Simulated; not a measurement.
# C2NH7, a composed functional: a self-consistent calculation at fixed positions

Program: an electronic-structure code (development build), plane waves with its own PAW datasets. The system is an isolated atom, molecule or cluster in a periodic box.

## Input

Lengths are in Å, energies in eV and positions fractional. Keys for the starting density, mixing and convergence are left out.

```yaml
crystal:
  lattice:
    - [11.134505, 0.0, 0.0]
    - [0.0, 9.629801, 0.0]
    - [0.0, 0.0, 9.553802]
  atoms:
    - { symbol: C, position: [0.489338459, 0.447168293, 0.475613097] }
    - { symbol: "N", position: [0.415281579, 0.571271581, 0.444677568] }
    - { symbol: C, position: [0.607393498, 0.495456388, 0.520052027] }
    - { symbol: H, position: [0.491142979, 0.386599234, 0.389674554] }
    - { symbol: H, position: [0.443931048, 0.389427257, 0.560258467] }
    - { symbol: H, position: [0.387138271, 0.613400766, 0.543841982] }
    - { symbol: H, position: [0.334354677, 0.529019677, 0.403288873] }
    - { symbol: H, position: [0.655166686, 0.549982769, 0.438674147] }
    - { symbol: H, position: [0.665645323, 0.421494038, 0.552434546] }
    - { symbol: H, position: [0.598727462, 0.567549946, 0.610325446] }
kpoints:
  mp_grid: { grid: [1, 1, 1], shift: [0.0, 0.0, 0.0] }
magnetization:
  spin_polarized: false
scf:
  occupations: { method: fermi_dirac }
  lower_state_search: "off"
hamiltonian:
  pseudopotentials: { kind: paw }
  xc: { exchange: { rpw86: 0.45, pbe: 0.55 }, correlation: lda }
basis:
  ecutwfc: 420
```

## Result

- Free energy: -1025.6422 eV per cell, -102.5642 eV per atom (its zero depends on the PAW datasets)
- Energy extrapolated to zero smearing: -1025.6422 eV per cell
- Valence electrons: 20
- k-points at the start of the run: 1
- Spin: not polarised

Electrons near each atom are the smooth valence density's integral over a sphere (radii in Å: C 1.06, N 1.02, H 0.66). The spheres may overlap, only waves up to 11 Å⁻¹ are summed, and the values aren't ionic charges.

| Atom | Electrons |
|---|---|
| C 1 | 4.88 |
| N 2 | 5.34 |
| C 3 | 4.82 |
| H 4 | 1.01 |
| H 5 | 0.89 |
| H 6 | 0.88 |
| H 7 | 0.90 |
| H 8 | 0.91 |
| H 9 | 1.00 |
| H 10 | 0.87 |

Long-wave Fourier components of the smooth valence density, as its integral over the cell times exp(-iG·r), in electrons:

| h k l | d, Å | Re | Im |
|---|---|---|---|
| 1 0 0 | 11.134 | -16.0 | 0.08 |
| 0 1 0 | 9.630 | -17.4 | 0.65 |
| 0 0 1 | 9.554 | -17.9 | -1.81 |
| 1 1 0 | 7.284 | 15.1 | -0.60 |
| 1 -1 0 | 7.284 | 12.6 | -0.17 |
| 1 0 1 | 7.251 | 12.6 | 1.43 |
| 1 0 -1 | 7.251 | 16.0 | -1.74 |
| 0 1 1 | 6.782 | 16.0 | 1.02 |
| 0 1 -1 | 6.782 | 15.2 | -2.08 |
| 1 1 1 | 5.792 | -12.3 | -1.07 |
| 1 1 -1 | 5.792 | -14.9 | 2.26 |
| 1 -1 1 | 5.792 | -9.57 | -0.72 |
| 1 -1 -1 | 5.792 | -13.1 | 1.26 |
| 2 0 0 | 5.567 | 7.21 | 0.86 |

This state isn't known to be the ground state.
